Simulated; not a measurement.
# Ga12Rh4, r2SCAN: a self-consistent calculation at fixed positions

Program: an electronic-structure code (development build), plane waves with its own PAW datasets. The cell is a known structure type with other elements put in, at an estimated volume. It was generated, and needn't be a real material.

## Input

Lengths are in Å, energies in eV and positions fractional. Keys for the starting density, mixing and convergence are left out.

```yaml
crystal:
  lattice:
    - [-4.042745, 4.042745, 4.042745]
    - [4.042745, -4.042745, 4.042745]
    - [4.042745, 4.042745, -4.042745]
  atoms:
    - { symbol: Ga, position: [0.49765, 0.14234, 0.35531] }
    - { symbol: Ga, position: [0.78703, 0.14234, 0.64469] }
    - { symbol: Ga, position: [0.50235, 0.85766, 0.64469] }
    - { symbol: Ga, position: [0.21297, 0.85766, 0.35531] }
    - { symbol: Ga, position: [0.35531, 0.49765, 0.14234] }
    - { symbol: Ga, position: [0.64469, 0.78703, 0.14234] }
    - { symbol: Ga, position: [0.64469, 0.50235, 0.85766] }
    - { symbol: Ga, position: [0.35531, 0.21297, 0.85766] }
    - { symbol: Ga, position: [0.14234, 0.35531, 0.49765] }
    - { symbol: Ga, position: [0.14234, 0.64469, 0.78703] }
    - { symbol: Ga, position: [0.85766, 0.64469, 0.50235] }
    - { symbol: Ga, position: [0.85766, 0.35531, 0.21297] }
    - { symbol: Rh, position: [0.5, 0.5, 0.5] }
    - { symbol: Rh, position: [0.0, 0.0, 0.5] }
    - { symbol: Rh, position: [0.5, 0.0, 0.0] }
    - { symbol: Rh, position: [0.0, 0.5, 0.0] }
kpoints:
  mp_grid: { grid: [3, 3, 3], shift: [0.5, 0.5, 0.5] }
magnetization:
  spin_polarized: false
scf:
  occupations: { method: gaussian, width: 0.1459 }
  lower_state_search: "off"
hamiltonian:
  pseudopotentials: { kind: paw }
  xc: r2scan
basis:
  ecutwfc: 500
```

## Result

- Free energy: -71139.7877 eV per cell, -4446.2367 eV per atom (its zero depends on the PAW datasets)
- Energy extrapolated to zero smearing: -71139.7562 eV per cell
- Valence electrons: 224
- k-points at the start of the run: 4
- Spin: not polarised

Electrons near each atom are the smooth valence density's integral over a sphere (radii in Å: Ga 1.40, Rh 1.40). The spheres may overlap, only waves up to 11 Å⁻¹ are summed, and the values aren't ionic charges.

| Atom | Electrons |
|---|---|
| Ga 1 | 12.46 |
| Ga 2 | 12.46 |
| Ga 3 | 12.46 |
| Ga 4 | 12.46 |
| Ga 5 | 12.46 |
| Ga 6 | 12.46 |
| Ga 7 | 12.46 |
| Ga 8 | 12.46 |
| Ga 9 | 12.46 |
| Ga 10 | 12.46 |
| Ga 11 | 12.46 |
| Ga 12 | 12.46 |
| Rh 13 | 16.79 |
| Rh 14 | 16.79 |
| Rh 15 | 16.79 |
| Rh 16 | 16.79 |

Long-wave Fourier components of the smooth valence density, as the integral over the cell of the density times exp(-iG·r), in electrons:

| h k l | d, Å | Re | Im |
|---|---|---|---|
| 0 0 1 | 5.717 | -17.2 | 0.00 |
| 0 1 0 | 5.717 | -17.2 | 0.00 |
| 0 1 -1 | 5.717 | -17.2 | 0.00 |
| 1 0 0 | 5.717 | -17.2 | 0.00 |
| 1 0 -1 | 5.717 | -17.2 | 0.00 |
| 1 -1 0 | 5.717 | -17.2 | 0.00 |
| 1 1 -1 | 4.043 | -30.0 | 0.00 |
| 1 -1 1 | 4.043 | -30.0 | 0.00 |
| 1 -1 -1 | 4.043 | -30.0 | 0.00 |
| 0 1 1 | 3.301 | -15.5 | 0.00 |
| 0 1 -2 | 3.301 | -15.5 | 0.00 |
| 0 2 -1 | 3.301 | -15.5 | 0.00 |
| 1 0 1 | 3.301 | -15.5 | 0.00 |
| 1 0 -2 | 3.301 | -15.5 | 0.00 |

This state isn't known to be the ground state.
